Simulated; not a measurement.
# Cu2CaS2, PBE +U with spin-orbit coupling: a self-consistent calculation at fixed positions

Program: an electronic-structure code (development build), plane waves with its own PAW datasets. The cell is strained, with displaced atoms. It was generated, and needn't be a real material.

## Input

Lengths are in Å, energies in eV and positions fractional. Keys for the starting density, mixing and convergence are left out.

```yaml
crystal:
  lattice:
    - [2.04234, 3.418813, -0.042891]
    - [-1.895619, 3.334103, -0.015575]
    - [-0.045224, -0.055885, 6.568481]
  atoms:
    - { symbol: Cu, position: [0.386101, 0.334167, 0.368602], spin: 1, spin_axis: [-0.00688, -0.00851, 0.99994] }
    - { symbol: Cu, position: [0.65617, 0.66789, 0.632533], spin: 1, spin_axis: [-0.00688, -0.00851, 0.99994] }
    - { symbol: Ca, position: [0.007518, 0.953448, 0.977579] }
    - { symbol: S, position: [0.322159, 0.346397, 0.726756] }
    - { symbol: S, position: [0.674368, 0.651781, 0.266032] }
kpoints:
  mp_grid: { grid: [5, 5, 3], shift: [0.0, 0.0, 0.0] }
magnetization:
  noncollinear: true
  spin_orbit: true
scf:
  occupations: { method: fermi_dirac, width: 0.0331 }
hamiltonian:
  pseudopotentials: { kind: paw_fr }
  xc: pbe
  hubbard:
    projectors: all-electron-ortho-atomic
    sites: [{ species: Cu, l: d, u_eff: 1.84 }]
basis:
  ecutwfc: 420
```

## Result

- Free energy: -16876.2313 eV per cell, -3375.2463 eV per atom (its zero depends on the PAW datasets)
- Energy extrapolated to zero smearing: -16876.2313 eV per cell
- Valence electrons: 60
- k-points at the start of the run: 75
- Spin: spinor wavefunctions, with every site's spin moment under 0.01 μB

Electrons near each atom are the smooth valence density's integral over a sphere (radii in Å: Cu 1.40, Ca 1.40, S 1.32). The spheres may overlap, only waves up to 11 Å⁻¹ are summed, and the values aren't ionic charges.

| Atom | Electrons |
|---|---|
| Cu 1 | 18.80 |
| Cu 2 | 18.76 |
| Ca 3 | 8.51 |
| S 4 | 5.55 |
| S 5 | 5.52 |

Eigenvalues of the Hubbard occupation matrices (spin and orbital together):

- Cu 1 3d: 0.97 0.97 0.98 0.98 0.99 0.99 0.99 0.99 0.99 0.99
- Cu 2 3d: 0.98 0.98 0.98 0.98 0.98 0.98 0.99 0.99 0.99 0.99

Long-wave Fourier components of the smooth valence density, as its integral over the cell times exp(-iG·r), in electrons:

| h k l | d, Å | Re | Im |
|---|---|---|---|
| 0 0 1 | 6.567 | -16.9 | 1.22 |
| 1 0 0 | 3.465 | -16.9 | 2.38 |
| 1 1 0 | 3.374 | -6.72 | 2.81 |
| 0 1 0 | 3.337 | -13.0 | 1.86 |
| 0 0 2 | 3.284 | -2.83 | 1.46 |
| 1 0 -1 | 3.090 | 30.2 | -4.84 |
| 1 0 1 | 3.039 | 7.61 | 1.12 |
| 1 1 -1 | 3.022 | -3.43 | 2.49 |
| 1 1 1 | 2.981 | 27.2 | -1.86 |
| 0 1 1 | 2.979 | 0.81 | 2.56 |
| 0 1 -1 | 2.972 | 29.9 | 0.85 |
| 1 0 -2 | 2.408 | -11.4 | 0.71 |
| 1 1 -2 | 2.373 | 30.2 | -3.53 |
| 1 0 2 | 2.360 | 25.5 | -1.80 |

This state isn't known to be the ground state.
